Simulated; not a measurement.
# Hg4Cs2, PBE0: a self-consistent calculation at fixed positions

Program: an electronic-structure code (development build), plane waves with its own PAW datasets. The cell is a known structure type with other elements put in, at an estimated volume. It was generated, and needn't be a real material.

## Input

Lengths are in Å, energies in eV and positions fractional. Keys for the starting density, mixing and convergence are left out.

```yaml
crystal:
  lattice:
    - [4.422423, 0.0, 0.0]
    - [0.0, 4.422423, 0.0]
    - [0.0, 0.0, 9.057721]
  atoms:
    - { symbol: Hg, position: [0.0, 0.5, 0.33] }
    - { symbol: Hg, position: [0.5, 0.0, 0.67] }
    - { symbol: Hg, position: [0.0, 0.0, 0.0] }
    - { symbol: Hg, position: [0.5, 0.5, 0.0] }
    - { symbol: Cs, position: [0.0, 0.5, 0.735] }
    - { symbol: Cs, position: [0.5, 0.0, 0.265] }
kpoints:
  mp_grid: { grid: [3, 3, 1], shift: [0, 0, 0] }
magnetization:
  spin_polarized: false
scf:
  occupations: { method: fermi_dirac }
hamiltonian:
  pseudopotentials: { kind: paw }
  xc: pbe0
basis:
  ecutwfc: 420
```

## Result

The hybrid ran on the mesh above. Its free energy and density were then corrected to a 4×4×2 mesh, by adding the change that a PBE run showed between the two meshes.

- Free energy: -66602.8252 eV per cell, -11100.4709 eV per atom (its zero depends on the PAW datasets)
- Valence electrons: 98
- k-points at the start of the run: 3
- Spin: not polarised

Electrons near each atom are the smooth valence density's integral over a sphere (radii in Å: Hg 1.40, Cs 1.40). The spheres may overlap, only waves up to 11 Å⁻¹ are summed, and the values aren't ionic charges.

| Atom | Electrons |
|---|---|
| Hg 1 | 18.62 |
| Hg 2 | 18.62 |
| Hg 3 | 18.63 |
| Hg 4 | 18.63 |
| Cs 5 | 6.78 |
| Cs 6 | 6.78 |

Long-wave Fourier components of the smooth valence density, as its integral over the cell times exp(-iG·r), in electrons:

| h k l | d, Å | Re | Im |
|---|---|---|---|
| 0 0 1 | 9.058 | 18.1 | 0.00 |
| 0 0 2 | 4.529 | 4.64 | 0.00 |
| 0 1 1 | 3.974 | 0.00 | 17.3 |
| 0 1 -1 | 3.974 | 0.00 | -17.3 |
| 1 0 1 | 3.974 | 0.00 | -17.3 |
| 1 0 -1 | 3.974 | 0.00 | 17.3 |
| 0 1 2 | 3.164 | 0.00 | -20.8 |
| 0 1 -2 | 3.164 | 0.00 | 20.8 |
| 1 0 2 | 3.164 | 0.00 | 20.8 |
| 1 0 -2 | 3.164 | 0.00 | -20.8 |
| 1 1 0 | 3.127 | -6.55 | 0.00 |
| 1 -1 0 | 3.127 | -6.55 | 0.00 |
| 0 0 3 | 3.019 | 52.0 | 0.00 |
| 1 1 1 | 2.956 | 37.2 | 0.00 |

This state isn't known to be the ground state.
